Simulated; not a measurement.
# Cl4CoCs2, PBE: a self-consistent calculation at fixed positions

Program: an electronic-structure code (development build), plane waves with its own PAW datasets. The cell is a known structure type with other elements put in, then strained and with its atoms displaced. It was generated, and needn't be a real material.

## Input

Lengths are in Å, energies in eV and positions fractional. Keys for the starting density, mixing and convergence are left out.

```yaml
crystal:
  lattice:
    - [-0.165159, 5.330627, 0.001276]
    - [5.470752, -0.165159, -0.081008]
    - [2.781304, 2.58071, -8.307677]
  atoms:
    - { symbol: Cl, position: [0.161471, 0.152109, 0.677515] }
    - { symbol: Cl, position: [0.82853, 0.852383, 0.309951] }
    - { symbol: Co, position: [0.070636, 0.986111, 0.992692] }
    - { symbol: Cs, position: [0.312422, 0.328715, 0.311958] }
    - { symbol: Cs, position: [0.658007, 0.650036, 0.696502] }
    - { symbol: Cl, position: [0.035261, 0.48488, 0.98238] }
    - { symbol: Cl, position: [0.498166, 0.029677, 0.976428] }
kpoints:
  mp_grid: { grid: [4, 4, 2], shift: [0.5, 0.5, 0.5] }
magnetization:
  spin_polarized: false
scf:
  occupations: { method: fermi_dirac }
  lower_state_search: "off"
hamiltonian:
  pseudopotentials: { kind: paw }
  xc: pbe
basis:
  ecutwfc: 420
```

## Result

- Free energy: -20793.5717 eV per cell, -2970.5102 eV per atom (its zero depends on the PAW datasets)
- Energy extrapolated to zero smearing: -20793.4424 eV per cell
- Valence electrons: 63
- k-points at the start of the run: 16
- Spin: not polarised

Electrons near each atom are the smooth valence density's integral over a sphere (radii in Å: Cl 1.28, Co 1.39, Cs 1.40). The spheres may overlap, only waves up to 11 Å⁻¹ are summed, and the values aren't ionic charges.

| Atom | Electrons |
|---|---|
| Cl 1 | 6.17 |
| Cl 2 | 6.16 |
| Co 3 | 15.96 |
| Cs 4 | 6.69 |
| Cs 5 | 6.69 |
| Cl 6 | 6.13 |
| Cl 7 | 6.20 |

Long-wave Fourier components of the smooth valence density, as its integral over the cell times exp(-iG·r), in electrons:

| h k l | d, Å | Re | Im |
|---|---|---|---|
| 0 0 1 | 8.265 | 18.4 | 2.36 |
| 0 1 1 | 5.233 | 13.5 | 0.44 |
| 0 1 0 | 5.139 | 15.2 | -0.78 |
| 1 0 1 | 5.068 | 12.7 | -7.39 |
| 1 0 0 | 5.066 | 13.5 | -8.06 |
| 0 0 2 | 4.133 | 9.55 | 3.65 |
| 0 1 2 | 3.939 | 13.1 | 1.00 |
| 1 -1 0 | 3.934 | 21.4 | -5.88 |
| 1 0 2 | 3.830 | 12.3 | -6.90 |
| 1 0 -1 | 3.827 | 11.3 | -6.30 |
| 0 1 -1 | 3.821 | 13.0 | 0.42 |
| 1 1 1 | 3.700 | 21.3 | -2.41 |
| 1 -1 -1 | 3.582 | -4.96 | -5.99 |
| 1 -1 1 | 3.523 | -1.37 | -7.07 |

This state isn't known to be the ground state.
